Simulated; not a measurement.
# Lu2Sn2Al, r2SCAN: a self-consistent calculation at fixed positions

Program: an electronic-structure code (development build), plane waves with its own PAW datasets. The cell is a known structure type with other elements put in, at an estimated volume. It was generated, and needn't be a real material.

## Input

Lengths are in Å, energies in eV and positions fractional. Keys for the starting density, mixing and convergence are left out.

```yaml
crystal:
  lattice:
    - [0.0, 0.0, 4.278079]
    - [4.499415, -3.027054, 2.13904]
    - [4.499415, 3.027054, -2.13904]
  atoms:
    - { symbol: Lu, position: [0.5, 0.71113, 0.71113] }
    - { symbol: Lu, position: [0.5, 0.28887, 0.28887] }
    - { symbol: Sn, position: [0.7893, 0.7107, 0.2893] }
    - { symbol: Sn, position: [0.2107, 0.2893, 0.7107] }
    - { symbol: Al, position: [0.0, 0.0, 0.0] }
kpoints:
  mp_grid: { grid: [5, 4, 4], shift: [0.0, 0.5, 0.5] }
magnetization:
  spin_polarized: false
scf:
  occupations: { method: gaussian, width: 0.0757 }
  lower_state_search: "off"
hamiltonian:
  pseudopotentials: { kind: paw }
  xc: r2scan
basis:
  ecutwfc: 500
```

## Result

- Free energy: -42107.1761 eV per cell, -8421.4352 eV per atom (its zero depends on the PAW datasets)
- Energy extrapolated to zero smearing: -42107.1705 eV per cell
- Valence electrons: 81
- k-points at the start of the run: 26
- Spin: not polarised

Electrons near each atom are the smooth valence density's integral over a sphere (radii in Å: Lu 1.40, Sn 1.40, Al 1.40). The spheres may overlap, only waves up to 11 Å⁻¹ are summed, and the values aren't ionic charges.

| Atom | Electrons |
|---|---|
| Lu 1 | 22.83 |
| Lu 2 | 22.83 |
| Sn 3 | 12.61 |
| Sn 4 | 12.61 |
| Al 5 | 2.00 |

Long-wave Fourier components of the smooth valence density, as its integral over the cell times exp(-iG·r), in electrons:

| h k l | d, Å | Re | Im |
|---|---|---|---|
| 0 0 1 | 5.023 | -14.1 | 0.00 |
| 0 1 0 | 5.023 | -14.1 | 0.00 |
| 0 1 1 | 4.499 | -13.6 | 0.00 |
| 1 0 -1 | 3.864 | -9.23 | 0.00 |
| 1 1 0 | 3.864 | -9.23 | 0.00 |
| 1 0 0 | 3.494 | -31.8 | 0.00 |
| 1 1 -1 | 3.494 | -31.8 | 0.00 |
| 0 1 -1 | 3.027 | 20.4 | 0.00 |
| 1 -1 -1 | 2.760 | 32.7 | 0.00 |
| 1 0 -2 | 2.760 | 32.6 | 0.00 |
| 1 1 1 | 2.760 | 32.7 | 0.00 |
| 1 2 0 | 2.760 | 32.6 | 0.00 |
| 0 1 2 | 2.688 | 17.9 | 0.00 |
| 0 2 1 | 2.688 | 17.9 | 0.00 |

This state isn't known to be the ground state.
